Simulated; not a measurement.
# Ba2F2Sc2Sb2, PBE: a self-consistent calculation at fixed positions

Program: an electronic-structure code (development build), plane waves with its own PAW datasets. The cell is a known structure type with other elements put in, then strained and with its atoms displaced. It was generated, and needn't be a real material.

## Input

Lengths are in Å, energies in eV and positions fractional. Keys for the starting density, mixing and convergence are left out.

```yaml
crystal:
  lattice:
    - [4.535968, -0.002075, 0.009145]
    - [-0.002075, 4.512691, 0.00331]
    - [0.020149, 0.007292, 9.963376]
  atoms:
    - { symbol: Ba, position: [0.761311, 0.753895, 0.355185] }
    - { symbol: Ba, position: [0.25069, 0.255251, 0.651278] }
    - { symbol: F, position: [0.269241, 0.746565, 0.507421] }
    - { symbol: F, position: [0.75398, 0.258644, 0.505509] }
    - { symbol: Sc, position: [0.25527, 0.730512, 0.999259] }
    - { symbol: Sc, position: [0.753033, 0.238967, 8.2e-05] }
    - { symbol: Sb, position: [0.25621, 0.257041, 0.167437] }
    - { symbol: Sb, position: [0.752117, 0.761521, 0.830921] }
kpoints:
  mp_grid: { grid: [4, 4, 2], shift: [0.5, 0.0, 0.0] }
magnetization:
  spin_polarized: false
scf:
  occupations: { method: gaussian, width: 0.0154 }
  lower_state_search: "off"
hamiltonian:
  pseudopotentials: { kind: paw }
  xc: pbe
basis:
  ecutwfc: 420
```

## Result

- Free energy: -30766.6034 eV per cell, -3845.8254 eV per atom (its zero depends on the PAW datasets)
- Energy extrapolated to zero smearing: -30766.6020 eV per cell
- Valence electrons: 86
- k-points at the start of the run: 16
- Spin: not polarised

Electrons near each atom are the smooth valence density's integral over a sphere (radii in Å: Ba 1.40, F 0.96, Sc 1.40, Sb 1.40). The spheres may overlap, only waves up to 11 Å⁻¹ are summed, and the values aren't ionic charges.

| Atom | Electrons |
|---|---|
| Ba 1 | 7.34 |
| Ba 2 | 7.36 |
| F 3 | 6.69 |
| F 4 | 6.69 |
| Sc 5 | 9.66 |
| Sc 6 | 9.66 |
| Sb 7 | 13.37 |
| Sb 8 | 13.37 |

Long-wave Fourier components of the smooth valence density, as its integral over the cell times exp(-iG·r), in electrons:

| h k l | d, Å | Re | Im |
|---|---|---|---|
| 0 0 1 | 9.963 | 10.3 | 0.90 |
| 0 0 2 | 4.982 | 14.0 | -0.99 |
| 1 0 0 | 4.536 | -0.64 | 0.03 |
| 0 1 0 | 4.513 | -0.65 | -0.06 |
| 1 0 1 | 4.135 | -10.5 | -0.15 |
| 1 0 -1 | 4.122 | 10.8 | -0.45 |
| 0 1 1 | 4.113 | -10.6 | 0.54 |
| 0 1 -1 | 4.108 | 11.1 | -1.18 |
| 1 0 2 | 3.361 | -25.3 | 1.01 |
| 1 0 -2 | 3.347 | 24.0 | -0.58 |
| 0 1 2 | 3.347 | -25.4 | 1.37 |
| 0 1 -2 | 3.342 | 23.5 | -1.12 |
| 0 0 3 | 3.321 | -9.61 | 0.75 |
| 1 -1 0 | 3.201 | 1.97 | 2.81 |

This state isn't known to be the ground state.
